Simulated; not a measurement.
# K2Br2, PBE with spin-orbit coupling: a self-consistent calculation at fixed positions

Program: an electronic-structure code (development build), plane waves with its own PAW datasets. The cell is strained, with displaced atoms. It was generated, and needn't be a real material.

## Input

Lengths are in Å, energies in eV and positions fractional. Keys for the starting density, mixing and convergence are left out.

```yaml
crystal:
  lattice:
    - [-3.387806, -0.003324, 3.386053]
    - [3.374455, -0.010928, 3.372702]
    - [-0.007604, 6.744671, -0.014252]
  atoms:
    - { symbol: K, position: [0.896395, 0.954931, 0.963558] }
    - { symbol: K, position: [0.525894, 0.562108, 0.535032] }
    - { symbol: Br, position: [0.049695, 0.915375, 0.502213] }
    - { symbol: Br, position: [0.523446, 0.481435, 0.03302] }
kpoints:
  mp_grid: { grid: [4, 4, 3], shift: [0.0, 0.0, 0.5] }
magnetization:
  noncollinear: true
  spin_orbit: true
scf:
  occupations: { method: fermi_dirac, width: 0.0236 }
hamiltonian:
  pseudopotentials: { kind: paw_fr }
  xc: pbe
basis:
  ecutwfc: 420
```

## Result

- Free energy: -8649.1938 eV per cell, -2162.2985 eV per atom (its zero depends on the PAW datasets)
- Energy extrapolated to zero smearing: -8649.1938 eV per cell
- Valence electrons: 32
- k-points at the start of the run: 26
- Spin: spinor wavefunctions, with every site's spin moment under 0.01 μB

Electrons near each atom are the smooth valence density's integral over a sphere (radii in Å: K 1.40, Br 1.40). The spheres may overlap, only waves up to 11 Å⁻¹ are summed, and the values aren't ionic charges.

| Atom | Electrons |
|---|---|
| K 1 | 7.85 |
| K 2 | 7.86 |
| Br 3 | 6.13 |
| Br 4 | 6.11 |

Long-wave Fourier components of the smooth valence density, as its integral over the cell times exp(-iG·r), in electrons:

| h k l | d, Å | Re | Im |
|---|---|---|---|
| 0 0 1 | 6.745 | -0.14 | 2.23 |
| 1 0 0 | 4.790 | -1.47 | 4.41 |
| 0 1 0 | 4.771 | -0.47 | 6.51 |
| 1 0 -1 | 3.908 | 3.32 | 3.88 |
| 0 1 -1 | 3.903 | 4.46 | -4.31 |
| 1 0 1 | 3.903 | 1.52 | 5.33 |
| 0 1 1 | 3.887 | 2.38 | -2.25 |
| 1 -1 0 | 3.381 | 16.4 | -0.35 |
| 1 1 0 | 3.379 | 15.1 | 2.21 |
| 0 0 2 | 3.372 | 16.8 | -1.45 |
| 1 1 -1 | 3.026 | -0.89 | 4.71 |
| 1 -1 1 | 3.025 | -0.16 | 3.78 |
| 1 -1 -1 | 3.020 | 1.38 | 0.44 |
| 1 1 1 | 3.016 | -1.66 | 6.97 |

This state isn't known to be the ground state.
